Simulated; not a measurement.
# NiLiGa2, a composed functional: a self-consistent calculation at fixed positions

Program: an electronic-structure code (development build), plane waves with its own PAW datasets. The cell is a known structure type with other elements put in, then strained and with its atoms displaced. It was generated, and needn't be a real material.

## Input

Lengths are in Å, energies in eV and positions fractional. Keys for the starting density, mixing and convergence are left out.

```yaml
crystal:
  lattice:
    - [0.064409, 2.928832, 2.752953]
    - [2.8408, -0.002541, 2.819902]
    - [2.811963, 2.966944, 0.026297]
  atoms:
    - { symbol: Ni, position: [0.985047, 0.949857, 0.025658] }
    - { symbol: Li, position: [0.38082, 0.661752, 0.487815] }
    - { symbol: Ga, position: [0.181319, 0.284676, 0.271144] }
    - { symbol: Ga, position: [0.798362, 0.689998, 0.791754] }
kpoints:
  mp_grid: { grid: [6, 5, 6], shift: [0.0, 0.5, 0.0] }
magnetization:
  spin_polarized: false
scf:
  occupations: { method: fermi_dirac }
  lower_state_search: "off"
hamiltonian:
  pseudopotentials: { kind: paw }
  xc:
    exchange: { pbe: { weight: 1.0, kappa: 1.242, mu: 0.2131 } }
    correlation: pbesol
basis:
  ecutwfc: 420
```

## Result

- Free energy: -13629.5151 eV per cell, -3407.3788 eV per atom (its zero depends on the PAW datasets)
- Energy extrapolated to zero smearing: -13629.4972 eV per cell
- Valence electrons: 47
- k-points at the start of the run: 92
- Spin: not polarised

Electrons near each atom are the smooth valence density's integral over a sphere (radii in Å: Ni 1.38, Li 1.40, Ga 1.40). The spheres may overlap, only waves up to 11 Å⁻¹ are summed, and the values aren't ionic charges.

| Atom | Electrons |
|---|---|
| Ni 1 | 18.18 |
| Li 2 | 4.18 |
| Ga 3 | 12.53 |
| Ga 4 | 12.55 |

Long-wave Fourier components of the smooth valence density, as its integral over the cell times exp(-iG·r), in electrons:

| h k l | d, Å | Re | Im |
|---|---|---|---|
| 0 1 0 | 3.314 | 6.97 | 5.78 |
| 1 1 1 | 3.310 | 9.28 | 4.07 |
| 0 0 1 | 3.264 | 13.2 | -2.69 |
| 1 0 0 | 3.208 | 19.4 | 0.36 |
| 1 0 1 | 2.949 | -1.43 | 2.71 |
| 0 1 1 | 2.793 | -2.82 | 2.54 |
| 1 1 0 | 2.772 | -3.40 | 2.28 |
| 1 1 2 | 2.041 | 25.3 | -2.66 |
| 0 1 -1 | 2.034 | 22.6 | 7.12 |
| 1 -1 0 | 2.015 | 20.8 | -1.09 |
| 2 1 1 | 2.005 | 23.2 | 4.41 |
| 1 2 1 | 2.001 | 22.9 | 4.54 |
| 1 0 -1 | 1.935 | 23.3 | 6.76 |
| 1 0 2 | 1.766 | 2.61 | -1.25 |

This state isn't known to be the ground state.
